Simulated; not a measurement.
# Si2Nb6, a composed functional: a self-consistent calculation at fixed positions

Program: an electronic-structure code (development build), plane waves with its own PAW datasets. The cell is a known structure type with other elements put in, at an estimated volume. It was generated, and needn't be a real material.

## Input

Lengths are in Å, energies in eV and positions fractional. Keys for the starting density, mixing and convergence are left out.

```yaml
crystal:
  lattice:
    - [5.11730431, 0.0, 0.0]
    - [0.0, 5.11730431, 0.0]
    - [0.0, 0.0, 5.11730431]
  atoms:
    - { symbol: Si, position: [0.0, 0.0, 0.0] }
    - { symbol: Si, position: [0.5, 0.5, 0.5] }
    - { symbol: Nb, position: [0.25, 0.0, 0.5] }
    - { symbol: Nb, position: [0.5, 0.75, 0.0] }
    - { symbol: Nb, position: [0.75, 0.0, 0.5] }
    - { symbol: Nb, position: [0.5, 0.25, 0.0] }
    - { symbol: Nb, position: [0.0, 0.5, 0.75] }
    - { symbol: Nb, position: [0.0, 0.5, 0.25] }
kpoints:
  mp_grid: { grid: [4, 4, 4], shift: [0.0, 0.0, 0.0] }
magnetization:
  spin_polarized: false
scf:
  occupations: { method: gaussian, width: 0.0939 }
  lower_state_search: "off"
hamiltonian:
  pseudopotentials: { kind: paw }
  xc: { exchange: { slater: 0.16, rpw86: 0.84 }, correlation: lyp }
basis:
  ecutwfc: 420
```

## Result

- Free energy: -28636.2174 eV per cell, -3579.5272 eV per atom (its zero depends on the PAW datasets)
- Energy extrapolated to zero smearing: -28636.1987 eV per cell
- Valence electrons: 86
- k-points at the start of the run: 10
- Spin: not polarised

Electrons near each atom are the smooth valence density's integral over a sphere (radii in Å: Si 1.40, Nb 1.40). The spheres may overlap, only waves up to 11 Å⁻¹ are summed, and the values aren't ionic charges.

| Atom | Electrons |
|---|---|
| Si 1 | 3.57 |
| Si 2 | 3.57 |
| Nb 3 | 11.58 |
| Nb 4 | 11.58 |
| Nb 5 | 11.58 |
| Nb 6 | 11.58 |
| Nb 7 | 11.58 |
| Nb 8 | 11.58 |

Long-wave Fourier components of the smooth valence density, as its integral over the cell times exp(-iG·r), in electrons:

| h k l | d, Å | Re | Im |
|---|---|---|---|
| 0 1 1 | 3.619 | -13.0 | 0.00 |
| 0 1 -1 | 3.619 | -13.0 | 0.00 |
| 1 0 1 | 3.619 | -13.0 | 0.00 |
| 1 0 -1 | 3.619 | -13.0 | 0.00 |
| 1 1 0 | 3.619 | -13.0 | 0.00 |
| 1 -1 0 | 3.619 | -13.0 | 0.00 |
| 0 0 2 | 2.559 | 12.4 | 0.00 |
| 0 2 0 | 2.559 | 12.4 | 0.00 |
| 2 0 0 | 2.559 | 12.4 | 0.00 |
| 0 1 2 | 2.288 | 18.8 | 0.00 |
| 0 1 -2 | 2.288 | 18.8 | 0.00 |
| 0 2 1 | 2.288 | -18.8 | 0.00 |
| 0 2 -1 | 2.288 | -18.8 | 0.00 |
| 1 0 2 | 2.288 | -18.8 | 0.00 |

This state isn't known to be the ground state.
